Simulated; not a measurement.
# Ho3Al12, PBE: a self-consistent calculation at fixed positions

Program: an electronic-structure code (development build), plane waves with its own PAW datasets. The cell is a known structure type with other elements put in, then strained and with its atoms displaced. It was generated, and needn't be a real material.

## Input

Lengths are in Å, energies in eV and positions fractional. Keys for the starting density, mixing and convergence are left out.

```yaml
crystal:
  lattice:
    - [5.430244, 0.179539, 0.053573]
    - [2.412032, -9.112173, -0.157613]
    - [0.915195, -0.074493, -5.581898]
  atoms:
    - { symbol: Ho, position: [0.301419, 0.27003, 0.186392] }
    - { symbol: Ho, position: [0.557416, 0.73091, 0.196425] }
    - { symbol: Al, position: [0.266538, 0.002731, 0.005537] }
    - { symbol: Ho, position: [0.769227, 0.00081, 0.850607] }
    - { symbol: Al, position: [0.614978, 0.001274, 0.362881] }
    - { symbol: Al, position: [0.817031, 0.233618, 0.074162] }
    - { symbol: Al, position: [0.05065, 0.759376, 0.084367] }
    - { symbol: Al, position: [0.448229, 0.247551, 0.669094] }
    - { symbol: Al, position: [0.698445, 0.753836, 0.674794] }
    - { symbol: Al, position: [0.024388, 0.153499, 0.542895] }
    - { symbol: Al, position: [0.175463, 0.845555, 0.537569] }
    - { symbol: Al, position: [0.84443, 0.467765, 0.431909] }
    - { symbol: Al, position: [0.300589, 0.530932, 0.438247] }
    - { symbol: Al, position: [0.983667, 0.495925, 0.925016] }
    - { symbol: Al, position: [0.489331, 0.50719, 0.930515] }
kpoints:
  mp_grid: { grid: [4, 2, 3], shift: [0.0, 0.0, 0.5] }
magnetization:
  spin_polarized: false
scf:
  occupations: { method: fermi_dirac }
  lower_state_search: "off"
hamiltonian:
  pseudopotentials: { kind: paw }
  xc: pbe
basis:
  ecutwfc: 420
```

## Result

- Free energy: -40398.9135 eV per cell, -2693.2609 eV per atom (its zero depends on the PAW datasets)
- Energy extrapolated to zero smearing: -40397.9340 eV per cell
- Valence electrons: 99
- k-points at the start of the run: 14
- Spin: not polarised

Electrons near each atom are the smooth valence density's integral over a sphere (radii in Å: Ho 1.40, Al 1.40). The spheres may overlap, only waves up to 11 Å⁻¹ are summed, and the values aren't ionic charges.

| Atom | Electrons |
|---|---|
| Ho 1 | 19.35 |
| Ho 2 | 19.37 |
| Al 3 | 2.11 |
| Ho 4 | 19.44 |
| Al 5 | 2.08 |
| Al 6 | 2.15 |
| Al 7 | 2.12 |
| Al 8 | 2.04 |
| Al 9 | 2.07 |
| Al 10 | 2.14 |
| Al 11 | 2.06 |
| Al 12 | 2.00 |
| Al 13 | 2.07 |
| Al 14 | 2.09 |
| Al 15 | 2.11 |

Long-wave Fourier components of the smooth valence density, as its integral over the cell times exp(-iG·r), in electrons:

| h k l | d, Å | Re | Im |
|---|---|---|---|
| 0 1 0 | 9.182 | 13.4 | -0.10 |
| 0 0 1 | 5.588 | 22.3 | -18.1 |
| 1 0 0 | 5.244 | -18.5 | 6.69 |
| 1 1 0 | 5.047 | -16.6 | 7.60 |
| 0 1 1 | 4.856 | 8.28 | 15.9 |
| 0 1 -1 | 4.694 | 7.12 | -17.9 |
| 0 2 0 | 4.591 | -14.3 | -0.22 |
| 1 -1 0 | 4.181 | 24.1 | 26.1 |
| 1 0 1 | 4.122 | -26.7 | 25.1 |
| 1 1 1 | 4.073 | -25.7 | 24.3 |
| 1 2 0 | 3.896 | 25.3 | 25.8 |
| 0 2 1 | 3.615 | -1.09 | 38.4 |
| 1 0 -1 | 3.582 | 15.0 | -13.3 |
| 1 -1 1 | 3.510 | 6.83 | -5.86 |

This state isn't known to be the ground state.
